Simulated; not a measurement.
# Si2Fe2Nd, r2SCAN: a self-consistent calculation at fixed positions

Program: an electronic-structure code (development build), plane waves with its own PAW datasets. The cell is a known structure type with other elements put in, at an estimated volume. It was generated, and needn't be a real material.

## Input

Lengths are in Å, energies in eV and positions fractional. Keys for the starting density, mixing and convergence are left out.

```yaml
crystal:
  lattice:
    - [0.0, 3.948608, 0.0]
    - [3.948608, 0.0, 0.0]
    - [1.974304, 1.974304, -5.275819]
  atoms:
    - { symbol: Si, position: [0.375, 0.375, 0.25] }
    - { symbol: Si, position: [0.625, 0.625, 0.75] }
    - { symbol: Fe, position: [0.75, 0.25, 0.5] }
    - { symbol: Fe, position: [0.25, 0.75, 0.5] }
    - { symbol: Nd, position: [0.0, 0.0, 0.0] }
kpoints:
  mp_grid: { grid: [5, 5, 4], shift: [0.0, 0.0, 0.5] }
magnetization:
  spin_polarized: false
scf:
  occupations: { method: methfessel_paxton, width: 0.2345 }
  lower_state_search: standard
hamiltonian:
  pseudopotentials: { kind: paw }
  xc: r2scan
basis:
  ecutwfc: 500
```

## Result

- Free energy: -17593.8165 eV per cell, -3518.7633 eV per atom (its zero depends on the PAW datasets)
- Energy extrapolated to zero smearing: -17593.8052 eV per cell
- Valence electrons: 54
- k-points at the start of the run: 30
- Spin: not polarised

Electrons near each atom are the smooth valence density's integral over a sphere (radii in Å: Si 1.40, Fe 1.40, Nd 1.40). The spheres may overlap, only waves up to 11 Å⁻¹ are summed, and the values aren't ionic charges.

| Atom | Electrons |
|---|---|
| Si 1 | 3.67 |
| Si 2 | 3.67 |
| Fe 3 | 15.91 |
| Fe 4 | 15.91 |
| Nd 5 | 11.50 |

Long-wave Fourier components of the smooth valence density, as its integral over the cell times exp(-iG·r), in electrons:

| h k l | d, Å | Re | Im |
|---|---|---|---|
| 0 0 1 | 5.276 | -18.0 | 0.00 |
| 0 1 0 | 3.698 | 5.75 | 0.00 |
| 0 1 1 | 3.698 | 5.75 | 0.00 |
| 1 0 0 | 3.698 | 5.75 | 0.00 |
| 1 0 1 | 3.698 | 5.75 | 0.00 |
| 1 1 1 | 2.792 | -14.4 | 0.00 |
| 1 -1 0 | 2.792 | -14.4 | 0.00 |
| 0 0 2 | 2.638 | 24.9 | 0.00 |
| 0 1 2 | 2.626 | 6.36 | 0.00 |
| 0 1 -1 | 2.626 | 6.36 | 0.00 |
| 1 0 2 | 2.626 | 6.36 | 0.00 |
| 1 0 -1 | 2.626 | 6.36 | 0.00 |
| 1 1 0 | 2.468 | 24.9 | 0.00 |
| 1 1 2 | 2.468 | 24.9 | 0.00 |

This state isn't known to be the ground state.
